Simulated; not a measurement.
# SiBaGaHAgF3Pb, PBE: a self-consistent calculation at fixed positions

Program: an electronic-structure code (development build), plane waves with its own PAW datasets. The cell is a stack of two films. It was generated, and needn't be a real material.

## Input

Lengths are in Å, energies in eV and positions fractional. Keys for the starting density, mixing and convergence are left out.

```yaml
crystal:
  lattice:
    - [4.235825, -0.018812, 0.001071]
    - [-0.024575, 5.493904, 0.021454]
    - [0.001798, 0.02759, 7.034757]
  atoms:
    - { symbol: Si, position: [0.59328, 0.917476, 0.074843] }
    - { symbol: Ba, position: [0.595104, 0.481544, 0.369865] }
    - { symbol: Ga, position: [0.065218, 0.049318, 0.226012] }
    - { symbol: H, position: [0.095744, 0.368144, 0.232199] }
    - { symbol: Ag, position: [0.51712, 0.934243, 0.84503] }
    - { symbol: F, position: [0.030628, 0.732886, 0.59453] }
    - { symbol: F, position: [0.060262, 0.191419, 0.612904] }
    - { symbol: F, position: [0.576983, 0.435402, 0.852021] }
    - { symbol: Pb, position: [0.040762, 0.448518, 0.85976] }
kpoints:
  mp_grid: { grid: [4, 4, 3], shift: [0.0, 0.5, 0.5] }
magnetization:
  spin_polarized: false
scf:
  occupations: { method: fermi_dirac }
  lower_state_search: "off"
hamiltonian:
  pseudopotentials: { kind: paw }
  xc: pbe
basis:
  ecutwfc: 420
```

## Result

- Free energy: -32300.2166 eV per cell, -3588.9130 eV per atom (its zero depends on the PAW datasets)
- Energy extrapolated to zero smearing: -32300.1869 eV per cell
- Valence electrons: 82
- k-points at the start of the run: 24
- Spin: not polarised

Electrons near each atom are the smooth valence density's integral over a sphere (radii in Å: Si 1.40, Ba 1.40, Ga 1.40, H 0.66, Ag 1.40, F 0.96, Pb 1.40). The spheres may overlap, only waves up to 11 Å⁻¹ are summed, and the values aren't ionic charges.

| Atom | Electrons |
|---|---|
| Si 1 | 6.58 |
| Ba 2 | 7.38 |
| Ga 3 | 12.06 |
| H 4 | 0.69 |
| Ag 5 | 18.55 |
| F 6 | 6.64 |
| F 7 | 6.66 |
| F 8 | 6.80 |
| Pb 9 | 12.15 |

Long-wave Fourier components of the smooth valence density, as its integral over the cell times exp(-iG·r), in electrons:

| h k l | d, Å | Re | Im |
|---|---|---|---|
| 0 0 1 | 7.035 | 10.3 | 17.2 |
| 0 1 0 | 5.494 | 6.06 | -2.61 |
| 0 1 1 | 4.346 | 0.27 | -5.25 |
| 0 1 -1 | 4.313 | 8.49 | 5.59 |
| 1 0 0 | 4.236 | 4.96 | -1.87 |
| 1 0 1 | 3.630 | -13.7 | -6.31 |
| 1 0 -1 | 3.628 | -10.4 | 10.6 |
| 0 0 2 | 3.517 | -14.6 | 15.8 |
| 1 -1 0 | 3.369 | -0.90 | 4.02 |
| 1 1 0 | 3.340 | -6.37 | -13.2 |
| 1 -1 -1 | 3.044 | -4.63 | 27.6 |
| 1 -1 1 | 3.033 | -16.6 | -12.6 |
| 1 1 1 | 3.023 | -13.8 | -21.6 |
| 1 1 -1 | 3.011 | -7.89 | 15.9 |

This state isn't known to be the ground state.
